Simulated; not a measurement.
# Ba2Ti2O6, r2SCAN +U: a self-consistent calculation at fixed positions

Program: an electronic-structure code (development build), plane waves with its own PAW datasets. The cell matches entry 9014668 of the Crystallography Open Database, at 0.981 times its volume per atom.

## Input

Lengths are in Å, energies in eV and positions fractional. Keys for the starting density, mixing and convergence are left out.

```yaml
crystal:
  lattice:
    - [3.97378412, 0.0, 0.0]
    - [0.0, 7.94756824, 0.0]
    - [0.0, 0.0, 3.99703773]
  atoms:
    - { symbol: Ba, position: [0.0, 0.0, 0.0] }
    - { symbol: Ba, position: [0.0, 0.5, 0.0] }
    - { symbol: Ti, position: [0.5, 0.25, 0.5021] }
    - { symbol: Ti, position: [0.5, 0.75, 0.5021] }
    - { symbol: O, position: [0.5, 0.25, 0.9847] }
    - { symbol: O, position: [0.5, 0.75, 0.9847] }
    - { symbol: O, position: [0.5, 0.0, 0.513] }
    - { symbol: O, position: [0.5, 0.5, 0.513] }
    - { symbol: O, position: [0.0, 0.25, 0.513] }
    - { symbol: O, position: [0.0, 0.75, 0.513] }
kpoints:
  mp_grid: { grid: [5, 3, 5], shift: [0.5, 0.5, 0.5] }
magnetization:
  spin_polarized: true
scf:
  occupations: { method: fermi_dirac, width: 0.066 }
hamiltonian:
  pseudopotentials: { kind: paw }
  xc: r2scan
  hubbard:
    projectors: all-electron-ortho-atomic
    sites: [{ species: Ti, l: d, u_eff: 4.74 }]
basis:
  ecutwfc: 500
```

## Result

- Free energy: -20359.5186 eV per cell, -2035.9519 eV per atom (its zero depends on the PAW datasets)
- Energy extrapolated to zero smearing: -20359.5186 eV per cell
- Valence electrons: 80
- k-points at the start of the run: 18
- Spin: collinear, with every site's spin moment under 0.01 μB

Electrons near each atom are the smooth valence density's integral over a sphere (radii in Å: Ba 1.40, Ti 1.40, O 0.95). The spheres may overlap, only waves up to 11 Å⁻¹ are summed, and the values aren't ionic charges.

| Atom | Electrons |
|---|---|
| Ba 1 | 7.45 |
| Ba 2 | 7.45 |
| Ti 3 | 11.62 |
| Ti 4 | 11.62 |
| O 5 | 5.78 |
| O 6 | 5.78 |
| O 7 | 5.78 |
| O 8 | 5.78 |
| O 9 | 5.78 |
| O 10 | 5.78 |

Long-wave Fourier components of the smooth valence density, as its integral over the cell times exp(-iG·r), in electrons:

| h k l | d, Å | Re | Im |
|---|---|---|---|
| 0 0 1 | 3.997 | -16.9 | 2.97 |
| 0 2 0 | 3.974 | -16.9 | 0.00 |
| 1 0 0 | 3.974 | -16.9 | 0.00 |
| 0 2 1 | 2.818 | 10.7 | -1.05 |
| 0 2 -1 | 2.818 | 10.7 | 1.05 |
| 1 0 1 | 2.818 | 10.7 | -1.05 |
| 1 0 -1 | 2.818 | 10.7 | 1.05 |
| 1 2 0 | 2.810 | 10.6 | 0.00 |
| 1 -2 0 | 2.810 | 10.6 | 0.00 |
| 1 2 1 | 2.299 | 14.2 | -0.33 |
| 1 2 -1 | 2.299 | 14.2 | 0.33 |
| 1 -2 1 | 2.299 | 14.2 | -0.33 |
| 1 -2 -1 | 2.299 | 14.2 | 0.33 |
| 0 0 2 | 1.998 | 29.4 | -1.05 |

This state isn't known to be the ground state.
